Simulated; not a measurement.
# Hf3Rh, PBE: a self-consistent calculation at fixed positions

Program: an electronic-structure code (development build), plane waves with its own PAW datasets. The cell is a known structure type with other elements put in, at an estimated volume. It was generated, and needn't be a real material.

## Input

Lengths are in Å, energies in eV and positions fractional. Keys for the starting density, mixing and convergence are left out.

```yaml
crystal:
  lattice:
    - [4.445962, 0.0, 0.0]
    - [0.0, 4.445962, 0.0]
    - [0.0, 0.0, 4.445962]
  atoms:
    - { symbol: Hf, position: [0.0, 0.5, 0.5] }
    - { symbol: Hf, position: [0.5, 0.0, 0.5] }
    - { symbol: Hf, position: [0.5, 0.5, 0.0] }
    - { symbol: Rh, position: [0.0, 0.0, 0.0] }
kpoints:
  mp_grid: { grid: [4, 4, 4], shift: [0.5, 0.5, 0.5] }
magnetization:
  spin_polarized: false
scf:
  occupations: { method: fermi_dirac }
  lower_state_search: "off"
hamiltonian:
  pseudopotentials: { kind: paw }
  xc: pbe
basis:
  ecutwfc: 420
```

## Result

- Free energy: -53567.4827 eV per cell, -13391.8707 eV per atom (its zero depends on the PAW datasets)
- Energy extrapolated to zero smearing: -53567.3900 eV per cell
- Valence electrons: 95
- k-points at the start of the run: 4
- Spin: not polarised

Electrons near each atom are the smooth valence density's integral over a sphere (radii in Å: Hf 1.40, Rh 1.40). The spheres may overlap, only waves up to 11 Å⁻¹ are summed, and the values aren't ionic charges.

| Atom | Electrons |
|---|---|
| Hf 1 | 23.90 |
| Hf 2 | 23.90 |
| Hf 3 | 23.90 |
| Rh 4 | 16.06 |

Long-wave Fourier components of the smooth valence density, as its integral over the cell times exp(-iG·r), in electrons:

| h k l | d, Å | Re | Im |
|---|---|---|---|
| 0 0 1 | 4.446 | -7.55 | 0.00 |
| 0 1 0 | 4.446 | -7.55 | 0.00 |
| 1 0 0 | 4.446 | -7.55 | 0.00 |
| 0 1 1 | 3.144 | -6.67 | 0.00 |
| 0 1 -1 | 3.144 | -6.67 | 0.00 |
| 1 0 1 | 3.144 | -6.67 | 0.00 |
| 1 0 -1 | 3.144 | -6.67 | 0.00 |
| 1 1 0 | 3.144 | -6.67 | 0.00 |
| 1 -1 0 | 3.144 | -6.67 | 0.00 |
| 1 1 1 | 2.567 | 55.5 | 0.00 |
| 1 1 -1 | 2.567 | 55.5 | 0.00 |
| 1 -1 1 | 2.567 | 55.5 | 0.00 |
| 1 -1 -1 | 2.567 | 55.5 | 0.00 |
| 0 0 2 | 2.223 | 48.4 | 0.00 |

This state isn't known to be the ground state.
